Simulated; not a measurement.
# BeCs2Cl6Na, a composed functional: a self-consistent calculation at fixed positions

Program: an electronic-structure code (development build), plane waves with its own PAW datasets. The cell is a known structure type with other elements put in, then strained and with its atoms displaced. It was generated, and needn't be a real material.

## Input

Lengths are in Å, energies in eV and positions fractional. Keys for the starting density, mixing and convergence are left out.

```yaml
crystal:
  lattice:
    - [0.101266, 5.228062, 5.005976]
    - [5.153266, 0.06519, 5.042052]
    - [5.218351, 5.329223, 0.000104]
  atoms:
    - { symbol: Be, position: [0.480304, 0.490236, 0.501038] }
    - { symbol: Cs, position: [0.249142, 0.227042, 0.268402] }
    - { symbol: Cs, position: [0.711067, 0.782955, 0.775037] }
    - { symbol: Cl, position: [0.773822, 0.23066, 0.27249] }
    - { symbol: Cl, position: [0.258445, 0.715456, 0.278796] }
    - { symbol: Cl, position: [0.268416, 0.710536, 0.744221] }
    - { symbol: Cl, position: [0.761705, 0.266815, 0.756174] }
    - { symbol: Cl, position: [0.253367, 0.249874, 0.753085] }
    - { symbol: Cl, position: [0.735584, 0.761835, 0.254783] }
    - { symbol: Na, position: [0.024255, 0.022735, 0.942698] }
kpoints:
  mp_grid: { grid: [2, 2, 2], shift: [0, 0, 0] }
magnetization:
  spin_polarized: false
scf:
  occupations: { method: gaussian, width: 0.0117 }
hamiltonian:
  pseudopotentials: { kind: paw }
  xc:
    exchange: pbe
    correlation: pbe
    exx: { coeff: 0.12, omega: 0.328 }
basis:
  ecutwfc: 420
```

## Result

The hybrid ran on the mesh above. Its free energy and density were then corrected to a 3×3×3 mesh, by adding the change that a PBE run showed between the two meshes.

- Free energy: -19417.3065 eV per cell, -1941.7307 eV per atom (its zero depends on the PAW datasets)
- Valence electrons: 71
- k-points at the start of the run: 8
- Spin: not polarised

Electrons near each atom are the smooth valence density's integral over a sphere (radii in Å: Be 1.31, Cs 1.40, Cl 1.28, Na 1.40). The spheres may overlap, only waves up to 11 Å⁻¹ are summed, and the values aren't ionic charges.

| Atom | Electrons |
|---|---|
| Be 1 | 1.22 |
| Cs 2 | 6.69 |
| Cs 3 | 6.70 |
| Cl 4 | 6.15 |
| Cl 5 | 6.18 |
| Cl 6 | 6.17 |
| Cl 7 | 6.18 |
| Cl 8 | 6.23 |
| Cl 9 | 6.11 |
| Na 10 | 8.56 |

Long-wave Fourier components of the smooth valence density, as its integral over the cell times exp(-iG·r), in electrons:

| h k l | d, Å | Re | Im |
|---|---|---|---|
| 1 1 1 | 5.989 | 4.85 | 0.20 |
| 0 0 1 | 5.987 | 4.60 | 2.98 |
| 0 1 0 | 5.892 | 6.80 | -1.59 |
| 1 0 0 | 5.836 | 4.87 | -1.60 |
| 1 0 1 | 5.244 | 7.94 | 1.93 |
| 0 1 1 | 5.133 | 8.56 | 0.92 |
| 1 1 0 | 5.024 | 7.73 | -2.64 |
| 1 1 2 | 3.728 | 6.97 | 3.66 |
| 0 1 -1 | 3.641 | 6.15 | -1.84 |
| 2 1 1 | 3.615 | 6.94 | 0.68 |
| 1 -1 0 | 3.611 | 7.12 | 5.67 |
| 1 2 1 | 3.603 | 6.82 | -2.54 |
| 1 0 -1 | 3.577 | 5.78 | -0.73 |
| 1 0 2 | 3.176 | 5.75 | 3.63 |

This state isn't known to be the ground state.
